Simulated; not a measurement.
# Pb2Tl4Hf2S8, PBE: a self-consistent calculation at fixed positions

Program: an electronic-structure code (development build), plane waves with its own PAW datasets. The cell is a known structure type with other elements put in, then strained and with its atoms displaced. It was generated, and needn't be a real material.

## Input

Lengths are in Å, energies in eV and positions fractional. Keys for the starting density, mixing and convergence are left out.

```yaml
crystal:
  lattice:
    - [-0.099166, 8.26488, 0.111431]
    - [7.798916, -4.225733, -0.047981]
    - [2.208223, -0.113211, -6.386616]
  atoms:
    - { symbol: Pb, position: [0.592977, 0.026254, 0.710413] }
    - { symbol: Pb, position: [0.389039, 0.028683, 0.236554] }
    - { symbol: Tl, position: [0.653992, 0.524387, 0.737578] }
    - { symbol: Tl, position: [0.2062, 0.554021, 0.657415] }
    - { symbol: Tl, position: [0.424353, 0.539046, 0.199159] }
    - { symbol: Tl, position: [0.879908, 0.497702, 0.212198] }
    - { symbol: Hf, position: [0.105245, 0.969323, 0.76409] }
    - { symbol: Hf, position: [0.887129, 0.949195, 0.285866] }
    - { symbol: S, position: [0.22261, 0.22509, 0.962522] }
    - { symbol: S, position: [0.976382, 0.795911, 0.533895] }
    - { symbol: S, position: [0.801168, 0.825863, 0.978426] }
    - { symbol: S, position: [0.986871, 0.189592, 0.55833] }
    - { symbol: S, position: [0.424145, 0.236741, 0.574824] }
    - { symbol: S, position: [0.251546, 0.757616, 0.949737] }
    - { symbol: S, position: [0.556215, 0.752502, 0.509968] }
    - { symbol: S, position: [0.796317, 0.235497, 0.070146] }
kpoints:
  mp_grid: { grid: [3, 3, 3], shift: [0.0, 0.5, 0.5] }
magnetization:
  spin_polarized: false
scf:
  occupations: { method: fermi_dirac }
  lower_state_search: "off"
hamiltonian:
  pseudopotentials: { kind: paw }
  xc: pbe
basis:
  ecutwfc: 420
```

## Result

- Free energy: -108257.9551 eV per cell, -6766.1222 eV per atom (its zero depends on the PAW datasets)
- Energy extrapolated to zero smearing: -108257.9525 eV per cell
- Valence electrons: 180
- k-points at the start of the run: 14
- Spin: not polarised

Electrons near each atom are the smooth valence density's integral over a sphere (radii in Å: Pb 1.40, Tl 1.40, Hf 1.40, S 1.32). The spheres may overlap, only waves up to 11 Å⁻¹ are summed, and the values aren't ionic charges.

| Atom | Electrons |
|---|---|
| Pb 1 | 11.88 |
| Pb 2 | 11.81 |
| Tl 3 | 11.32 |
| Tl 4 | 11.24 |
| Tl 5 | 11.19 |
| Tl 6 | 11.25 |
| Hf 7 | 23.98 |
| Hf 8 | 23.98 |
| S 9 | 5.20 |
| S 10 | 5.77 |
| S 11 | 5.42 |
| S 12 | 5.24 |
| S 13 | 5.30 |
| S 14 | 5.28 |
| S 15 | 5.40 |
| S 16 | 5.21 |

Long-wave Fourier components of the smooth valence density, as its integral over the cell times exp(-iG·r), in electrons:

| h k l | d, Å | Re | Im |
|---|---|---|---|
| 0 1 0 | 7.326 | 33.5 | 15.4 |
| 1 -1 0 | 7.239 | 27.9 | -9.35 |
| 1 0 0 | 7.154 | 17.0 | 1.04 |
| 0 0 1 | 6.387 | -5.78 | 6.00 |
| 0 1 1 | 5.848 | -4.39 | 0.53 |
| 1 -1 -1 | 5.299 | -17.7 | -5.03 |
| 1 0 1 | 5.121 | 20.9 | -3.94 |
| 1 0 -1 | 4.473 | -20.8 | -1.50 |
| 1 -1 1 | 4.403 | 10.1 | -8.92 |
| 1 -2 0 | 4.230 | 20.8 | -22.5 |
| 0 1 -1 | 4.186 | -3.47 | -6.05 |
| 1 1 0 | 4.179 | 20.3 | 7.29 |
| 1 -2 -1 | 4.134 | -7.70 | 15.2 |
| 2 -1 0 | 4.130 | 15.4 | -1.25 |

This state isn't known to be the ground state.
